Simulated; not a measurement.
# SrMgP3, PBE: a self-consistent calculation at fixed positions

Program: an electronic-structure code (development build), plane waves with its own PAW datasets. The cell is a known structure type with other elements put in, at an estimated volume. It was generated, and needn't be a real material.

## Input

Lengths are in Å, energies in eV and positions fractional. Keys for the starting density, mixing and convergence are left out.

```yaml
crystal:
  lattice:
    - [4.175726, 0.0, 0.0]
    - [0.0, 4.175726, 0.0]
    - [0.0, 0.0, 4.175726]
  atoms:
    - { symbol: Sr, position: [0.5, 0.5, 0.5] }
    - { symbol: Mg, position: [0.0, 0.0, 0.0] }
    - { symbol: P, position: [0.5, 0.0, 0.0] }
    - { symbol: P, position: [0.0, 0.5, 0.0] }
    - { symbol: P, position: [0.0, 0.0, 0.5] }
kpoints:
  mp_grid: { grid: [4, 4, 4], shift: [0.5, 0.5, 0.5] }
magnetization:
  spin_polarized: false
scf:
  occupations: { method: fermi_dirac }
  lower_state_search: "off"
hamiltonian:
  pseudopotentials: { kind: paw }
  xc: pbe
basis:
  ecutwfc: 420
```

## Result

- Free energy: -7729.3603 eV per cell, -1545.8721 eV per atom (its zero depends on the PAW datasets)
- Energy extrapolated to zero smearing: -7729.3000 eV per cell
- Valence electrons: 35
- k-points at the start of the run: 4
- Spin: not polarised

Electrons near each atom are the smooth valence density's integral over a sphere (radii in Å: Sr 1.40, Mg 1.40, P 1.39). The spheres may overlap, only waves up to 11 Å⁻¹ are summed, and the values aren't ionic charges.

| Atom | Electrons |
|---|---|
| Sr 1 | 8.29 |
| Mg 2 | 11.35 |
| P 3 | 4.81 |
| P 4 | 4.81 |
| P 5 | 4.81 |

Long-wave Fourier components of the smooth valence density, as its integral over the cell times exp(-iG·r), in electrons:

| h k l | d, Å | Re | Im |
|---|---|---|---|
| 0 0 1 | 4.176 | 4.76 | 0.00 |
| 0 1 0 | 4.176 | 4.76 | 0.00 |
| 1 0 0 | 4.176 | 4.76 | 0.00 |
| 0 1 1 | 2.953 | 9.92 | 0.00 |
| 0 1 -1 | 2.953 | 9.92 | 0.00 |
| 1 0 1 | 2.953 | 9.92 | 0.00 |
| 1 0 -1 | 2.953 | 9.92 | 0.00 |
| 1 1 0 | 2.953 | 9.92 | 0.00 |
| 1 -1 0 | 2.953 | 9.92 | 0.00 |
| 1 1 1 | 2.411 | 0.16 | 0.00 |
| 1 1 -1 | 2.411 | 0.16 | 0.00 |
| 1 -1 1 | 2.411 | 0.16 | 0.00 |
| 1 -1 -1 | 2.411 | 0.16 | 0.00 |
| 0 0 2 | 2.088 | 9.72 | 0.00 |

This state isn't known to be the ground state.
